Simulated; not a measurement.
# LaSn, PBEsol with spin-orbit coupling: a self-consistent calculation at fixed positions

Program: an electronic-structure code (development build), plane waves with its own PAW datasets. The cell is a known structure type with other elements put in, at an estimated volume. It was generated, and needn't be a real material.

## Input

Lengths are in Å, energies in eV and positions fractional. Keys for the starting density, mixing and convergence are left out.

```yaml
crystal:
  lattice:
    - [0.0, 3.143997, 3.143997]
    - [3.143997, 0.0, 3.143997]
    - [3.143997, 3.143997, 0.0]
  atoms:
    - { symbol: La, position: [0.0, 0.0, 0.0] }
    - { symbol: Sn, position: [0.5, 0.5, 0.5] }
kpoints:
  mp_grid: { grid: [5, 5, 5], shift: [0.0, 0.0, 0.0] }
magnetization:
  noncollinear: true
  spin_orbit: true
scf:
  occupations: { method: fermi_dirac }
hamiltonian:
  pseudopotentials: { kind: paw_fr }
  xc: pbesol
basis:
  ecutwfc: 420
```

## Result

- Free energy: -12119.4734 eV per cell, -6059.7367 eV per atom (its zero depends on the PAW datasets)
- Energy extrapolated to zero smearing: -12119.4417 eV per cell
- Valence electrons: 25
- k-points at the start of the run: 10
- Spin: spinor wavefunctions, with every site's spin moment under 0.01 μB

Electrons near each atom are the smooth valence density's integral over a sphere (radii in Å: La 1.40, Sn 1.40). The spheres may overlap, only waves up to 11 Å⁻¹ are summed, and the values aren't ionic charges.

| Atom | Electrons |
|---|---|
| La 1 | 8.26 |
| Sn 2 | 12.43 |

Long-wave Fourier components of the smooth valence density, as the integral over the cell of the density times exp(-iG·r), in electrons:

| h k l | d, Å | Re | Im |
|---|---|---|---|
| 0 0 1 | 3.630 | -4.20 | 0.00 |
| 0 1 0 | 3.630 | -4.20 | 0.00 |
| 1 0 0 | 3.630 | -4.20 | 0.00 |
| 1 1 1 | 3.630 | -4.20 | 0.00 |
| 0 1 1 | 3.144 | 12.7 | 0.00 |
| 1 0 1 | 3.144 | 12.7 | 0.00 |
| 1 1 0 | 3.144 | 12.7 | 0.00 |
| 0 1 -1 | 2.223 | 7.98 | 0.00 |
| 1 0 -1 | 2.223 | 7.98 | 0.00 |
| 1 1 2 | 2.223 | 7.98 | 0.00 |
| 1 2 1 | 2.223 | 7.98 | 0.00 |
| 1 -1 0 | 2.223 | 7.98 | 0.00 |
| 2 1 1 | 2.223 | 7.98 | 0.00 |
| 0 1 2 | 1.896 | -3.63 | 0.00 |

This state isn't known to be the ground state.
